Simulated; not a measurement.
# Rb4Na3S4, PBE: a self-consistent calculation at fixed positions

Program: an electronic-structure code (development build), plane waves with its own PAW datasets. The cell is a crystal's, with a point defect. It was generated, and needn't be a real material.

## Input

Lengths are in Å, energies in eV and positions fractional. Keys for the starting density, mixing and convergence are left out.

```yaml
crystal:
  lattice:
    - [4.59845, -0.015346, -7.470201]
    - [-0.058676, 4.57055, -0.026919]
    - [4.526073, -0.102006, 7.425238]
  atoms:
    - { symbol: Rb, position: [0.170158, 0.495166, 0.827599] }
    - { symbol: Rb, position: [0.663651, 0.488607, 0.313695] }
    - { symbol: Rb, position: [0.072497, 0.011193, 0.425148] }
    - { symbol: Rb, position: [0.573908, 0.999702, 0.920448] }
    - { symbol: Na, position: [0.502391, 0.991409, 0.506707] }
    - { symbol: Na, position: [0.249334, 0.500144, 0.243709] }
    - { symbol: Na, position: [0.747399, 0.5095, 0.751583] }
    - { symbol: S, position: [0.394209, 0.486728, 0.596027] }
    - { symbol: S, position: [0.895218, 0.504127, 0.106753] }
    - { symbol: S, position: [0.349971, 0.986718, 0.143946] }
    - { symbol: S, position: [0.844182, 0.998822, 0.641212] }
kpoints:
  mp_grid: { grid: [3, 4, 3], shift: [0.0, 0.5, 0.5] }
magnetization:
  spin_polarized: true
scf:
  occupations: { method: fermi_dirac }
hamiltonian:
  pseudopotentials: { kind: paw }
  xc: pbe
total_charge: -1
basis:
  ecutwfc: 420
```

## Result

- Free energy: -21142.9051 eV per cell, -1922.0823 eV per atom (its zero depends on the PAW datasets)
- Energy extrapolated to zero smearing: -21142.9051 eV per cell
- Valence electrons: 88
- k-points at the start of the run: 18
- Spin: collinear, with every site's spin moment under 0.01 μB

Electrons near each atom are the smooth valence density's integral over a sphere (radii in Å: Rb 1.40, Na 1.40, S 1.32). The spheres may overlap, only waves up to 11 Å⁻¹ are summed, and the values aren't ionic charges.

| Atom | Electrons |
|---|---|
| Rb 1 | 7.49 |
| Rb 2 | 7.51 |
| Rb 3 | 7.50 |
| Rb 4 | 7.50 |
| Na 5 | 8.44 |
| Na 6 | 8.40 |
| Na 7 | 8.39 |
| S 8 | 5.36 |
| S 9 | 5.28 |
| S 10 | 5.32 |
| S 11 | 5.32 |

Long-wave Fourier components of the smooth valence density, as its integral over the cell times exp(-iG·r), in electrons:

| h k l | d, Å | Re | Im |
|---|---|---|---|
| 1 0 0 | 7.814 | -8.77 | 0.23 |
| 0 0 1 | 7.745 | -7.66 | -0.20 |
| 1 0 -1 | 7.447 | 13.6 | 0.01 |
| 0 1 0 | 4.569 | -7.53 | -0.02 |
| 1 0 1 | 4.561 | -7.58 | -0.54 |
| 2 0 -1 | 4.379 | -8.49 | 0.03 |
| 1 0 -2 | 4.343 | -6.88 | -1.44 |
| 0 1 -1 | 3.985 | -7.73 | -0.25 |
| 1 -1 0 | 3.972 | -6.69 | 0.88 |
| 1 1 0 | 3.917 | -7.55 | -0.07 |
| 1 1 -1 | 3.915 | -6.94 | 4.34 |
| 2 0 0 | 3.907 | -6.90 | -3.60 |
| 0 1 1 | 3.888 | -8.36 | 1.41 |
| 1 -1 -1 | 3.874 | -7.69 | 1.56 |

This state isn't known to be the ground state.
